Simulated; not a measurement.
# Ag4Cs4O4As, r2SCAN: a self-consistent calculation at fixed positions

Program: an electronic-structure code (development build), plane waves with its own PAW datasets. The cell is a crystal's, with a point defect. It was generated, and needn't be a real material.

## Input

Lengths are in Å, energies in eV and positions fractional. Keys for the starting density, mixing and convergence are left out.

```yaml
crystal:
  lattice:
    - [0.053084, -0.182895, 6.260042]
    - [5.455197, -5.495385, 3.326032]
    - [5.101543, 5.194815, -3.237847]
  atoms:
    - { symbol: Ag, position: [0.384727, 0.199154, 0.487838] }
    - { symbol: Ag, position: [0.414676, 0.486554, 0.803656] }
    - { symbol: Ag, position: [0.115846, 0.776715, 0.500994] }
    - { symbol: Ag, position: [0.107666, 0.50022, 0.209226] }
    - { symbol: Cs, position: [0.735051, 0.185771, 0.16825] }
    - { symbol: Cs, position: [0.082244, 0.180988, 0.826691] }
    - { symbol: Cs, position: [0.738601, 0.812701, 0.819975] }
    - { symbol: Cs, position: [0.455823, 0.812476, 0.185258] }
    - { symbol: O, position: [0.258943, 0.184313, 0.195232] }
    - { symbol: O, position: [0.541258, 0.19328, 0.805917] }
    - { symbol: O, position: [0.242543, 0.816571, 0.792218] }
    - { symbol: O, position: [0.965395, 0.80827, 0.189808] }
    - { symbol: As, position: [0.934189, 0.51222, 0.506951] }
kpoints:
  mp_grid: { grid: [4, 3, 3], shift: [0.5, 0.0, 0.0] }
magnetization:
  spin_polarized: false
scf:
  occupations: { method: cold, width: 0.0113 }
  lower_state_search: "off"
hamiltonian:
  pseudopotentials: { kind: paw }
  xc: r2scan
basis:
  ecutwfc: 500
```

## Result

- Free energy: -60293.5509 eV per cell, -4637.9655 eV per atom (its zero depends on the PAW datasets)
- Energy extrapolated to zero smearing: -60293.5509 eV per cell
- Valence electrons: 151
- k-points at the start of the run: 18
- Spin: not polarised

Electrons near each atom are the smooth valence density's integral over a sphere (radii in Å: Ag 1.40, Cs 1.40, O 0.95, As 1.40). The spheres may overlap, only waves up to 11 Å⁻¹ are summed, and the values aren't ionic charges.

| Atom | Electrons |
|---|---|
| Ag 1 | 17.96 |
| Ag 2 | 17.87 |
| Ag 3 | 17.97 |
| Ag 4 | 17.86 |
| Cs 5 | 6.72 |
| Cs 6 | 6.72 |
| Cs 7 | 6.72 |
| Cs 8 | 6.71 |
| O 9 | 5.53 |
| O 10 | 5.51 |
| O 11 | 5.50 |
| O 12 | 5.50 |
| As 13 | 13.74 |

Long-wave Fourier components of the smooth valence density, as its integral over the cell times exp(-iG·r), in electrons:

| h k l | d, Å | Re | Im |
|---|---|---|---|
| 0 1 0 | 7.652 | -20.1 | 0.38 |
| 0 0 1 | 7.232 | -18.0 | -0.84 |
| 1 1 -1 | 5.510 | 12.0 | -33.5 |
| 1 1 0 | 5.412 | -14.6 | 34.1 |
| 1 0 -1 | 5.344 | -11.4 | 36.0 |
| 0 1 1 | 5.271 | 2.76 | -3.31 |
| 0 1 -1 | 5.241 | 2.52 | -2.76 |
| 1 0 0 | 5.239 | 9.11 | -36.4 |
| 1 2 -1 | 3.922 | -9.34 | -17.0 |
| 1 2 0 | 3.892 | 7.88 | 13.6 |
| 0 2 0 | 3.826 | -12.3 | -3.45 |
| 1 1 -2 | 3.781 | -9.51 | -13.1 |
| 1 -1 -1 | 3.746 | 11.7 | 13.9 |
| 1 0 -2 | 3.731 | 9.14 | 18.8 |

This state isn't known to be the ground state.
